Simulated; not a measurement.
# Sn2S2Ni3, PBE: a self-consistent calculation at fixed positions

Program: an electronic-structure code (development build), plane waves with its own PAW datasets. The cell is strained, with displaced atoms. It was generated, and needn't be a real material.

## Input

Lengths are in Å, energies in eV and positions fractional. Keys for the starting density, mixing and convergence are left out.

```yaml
crystal:
  lattice:
    - [2.504529, 1.565213, 4.398064]
    - [-2.790803, 1.825481, 4.482538]
    - [0.082261, -3.033496, 4.312214]
  atoms:
    - { symbol: Sn, position: [0.512516, 0.541885, 0.41806] }
    - { symbol: S, position: [0.228748, 0.211584, 0.24511] }
    - { symbol: S, position: [0.856803, 0.765849, 0.729292] }
    - { symbol: Ni, position: [0.505503, 0.490074, 0.035794] }
    - { symbol: Ni, position: [0.973286, 0.535367, 0.523028] }
    - { symbol: Ni, position: [0.461874, 0.020878, 0.498532] }
    - { symbol: Sn, position: [0.034194, 0.970958, 0.939576] }
kpoints:
  mp_grid: { grid: [4, 4, 4], shift: [0.5, 0.5, 0.5] }
magnetization:
  spin_polarized: false
scf:
  occupations: { method: fermi_dirac }
  lower_state_search: "off"
hamiltonian:
  pseudopotentials: { kind: paw }
  xc: pbe
basis:
  ecutwfc: 420
```

## Result

- Free energy: -31370.0522 eV per cell, -4481.4360 eV per atom (its zero depends on the PAW datasets)
- Energy extrapolated to zero smearing: -31369.9948 eV per cell
- Valence electrons: 94
- k-points at the start of the run: 32
- Spin: not polarised

Electrons near each atom are the smooth valence density's integral over a sphere (radii in Å: Sn 1.40, S 1.32, Ni 1.38). The spheres may overlap, only waves up to 11 Å⁻¹ are summed, and the values aren't ionic charges.

| Atom | Electrons |
|---|---|
| Sn 1 | 12.41 |
| S 2 | 5.94 |
| S 3 | 6.43 |
| Ni 4 | 18.13 |
| Ni 5 | 18.78 |
| Ni 6 | 18.51 |
| Sn 7 | 12.35 |

Long-wave Fourier components of the smooth valence density, as its integral over the cell times exp(-iG·r), in electrons:

| h k l | d, Å | Re | Im |
|---|---|---|---|
| 0 1 0 | 4.588 | -13.9 | 5.24 |
| 1 1 1 | 4.391 | 41.7 | -2.11 |
| 0 0 1 | 4.362 | -15.6 | -2.69 |
| 1 0 0 | 4.197 | -12.5 | -2.77 |
| 1 1 0 | 3.928 | -1.96 | -2.83 |
| 1 0 1 | 3.788 | -3.21 | 14.1 |
| 0 1 1 | 3.671 | -5.08 | 5.25 |
| 0 1 -1 | 2.818 | 4.94 | -9.92 |
| 1 2 1 | 2.784 | 5.74 | 10.1 |
| 2 1 1 | 2.644 | 5.02 | -1.38 |
| 1 -1 0 | 2.638 | 6.43 | -13.5 |
| 1 1 2 | 2.635 | 1.47 | 6.63 |
| 1 0 -1 | 2.591 | 2.84 | -12.6 |
| 1 2 0 | 2.441 | -13.8 | 0.89 |

This state isn't known to be the ground state.
